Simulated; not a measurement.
# S8Mg2Sc4, PBE: a self-consistent calculation at fixed positions

Program: an electronic-structure code (development build), plane waves with its own PAW datasets. The cell is strained, with displaced atoms. It was generated, and needn't be a real material.

## Input

Lengths are in Å, energies in eV and positions fractional. Keys for the starting density, mixing and convergence are left out.

```yaml
crystal:
  lattice:
    - [-0.003044, 5.258065, 5.234451]
    - [5.327079, -0.040713, 5.27212]
    - [5.252283, 5.220938, 0.034083]
  atoms:
    - { symbol: S, position: [0.405272, 0.377074, 0.392926] }
    - { symbol: S, position: [0.367838, 0.887232, 0.87632] }
    - { symbol: S, position: [0.383074, 0.355781, 0.879388] }
    - { symbol: S, position: [0.892024, 0.384189, 0.850049] }
    - { symbol: S, position: [0.845223, 0.373872, 0.385349] }
    - { symbol: S, position: [0.871953, 0.843926, 0.884395] }
    - { symbol: S, position: [0.370306, 0.812714, 0.402883] }
    - { symbol: S, position: [0.918785, 0.842182, 0.401534] }
    - { symbol: Mg, position: [0.999726, 0.001153, 0.002615] }
    - { symbol: Mg, position: [0.257732, 0.281664, 0.220878] }
    - { symbol: Sc, position: [0.612226, 0.653892, 0.614338] }
    - { symbol: Sc, position: [0.13515, 0.613592, 0.650594] }
    - { symbol: Sc, position: [0.634914, 0.579725, 0.158844] }
    - { symbol: Sc, position: [0.635189, 0.131593, 0.626236] }
kpoints:
  mp_grid: { grid: [3, 3, 3], shift: [0.0, 0.0, 0.5] }
magnetization:
  spin_polarized: false
scf:
  occupations: { method: fermi_dirac }
  lower_state_search: "off"
hamiltonian:
  pseudopotentials: { kind: paw }
  xc: pbe
basis:
  ecutwfc: 420
```

## Result

- Free energy: -19629.7756 eV per cell, -1402.1268 eV per atom (its zero depends on the PAW datasets)
- Energy extrapolated to zero smearing: -19629.7756 eV per cell
- Valence electrons: 112
- k-points at the start of the run: 14
- Spin: not polarised

Electrons near each atom are the smooth valence density's integral over a sphere (radii in Å: S 1.32, Mg 1.40, Sc 1.40). The spheres may overlap, only waves up to 11 Å⁻¹ are summed, and the values aren't ionic charges.

| Atom | Electrons |
|---|---|
| S 1 | 5.58 |
| S 2 | 5.42 |
| S 3 | 5.57 |
| S 4 | 5.44 |
| S 5 | 5.56 |
| S 6 | 5.46 |
| S 7 | 5.54 |
| S 8 | 5.44 |
| Mg 9 | 9.29 |
| Mg 10 | 9.20 |
| Sc 11 | 9.49 |
| Sc 12 | 9.91 |
| Sc 13 | 9.85 |
| Sc 14 | 9.67 |

Long-wave Fourier components of the smooth valence density, as its integral over the cell times exp(-iG·r), in electrons:

| h k l | d, Å | Re | Im |
|---|---|---|---|
| 0 1 0 | 6.135 | -9.65 | 4.56 |
| 1 0 0 | 6.077 | -4.77 | 3.91 |
| 1 1 1 | 6.072 | -9.18 | -7.01 |
| 0 0 1 | 6.020 | -5.19 | 5.77 |
| 0 1 1 | 5.290 | 0.80 | 0.04 |
| 1 0 1 | 5.259 | 5.57 | -1.41 |
| 1 1 0 | 5.236 | 4.10 | 2.58 |
| 1 -1 0 | 3.758 | 14.4 | -1.51 |
| 1 2 1 | 3.747 | 16.1 | 0.58 |
| 0 1 -1 | 3.712 | 16.0 | -8.04 |
| 2 1 1 | 3.710 | 15.4 | -2.76 |
| 1 1 2 | 3.703 | 15.5 | 2.17 |
| 1 0 -1 | 3.696 | 15.0 | -4.68 |
| 0 2 1 | 3.211 | 22.0 | 13.6 |

This state isn't known to be the ground state.
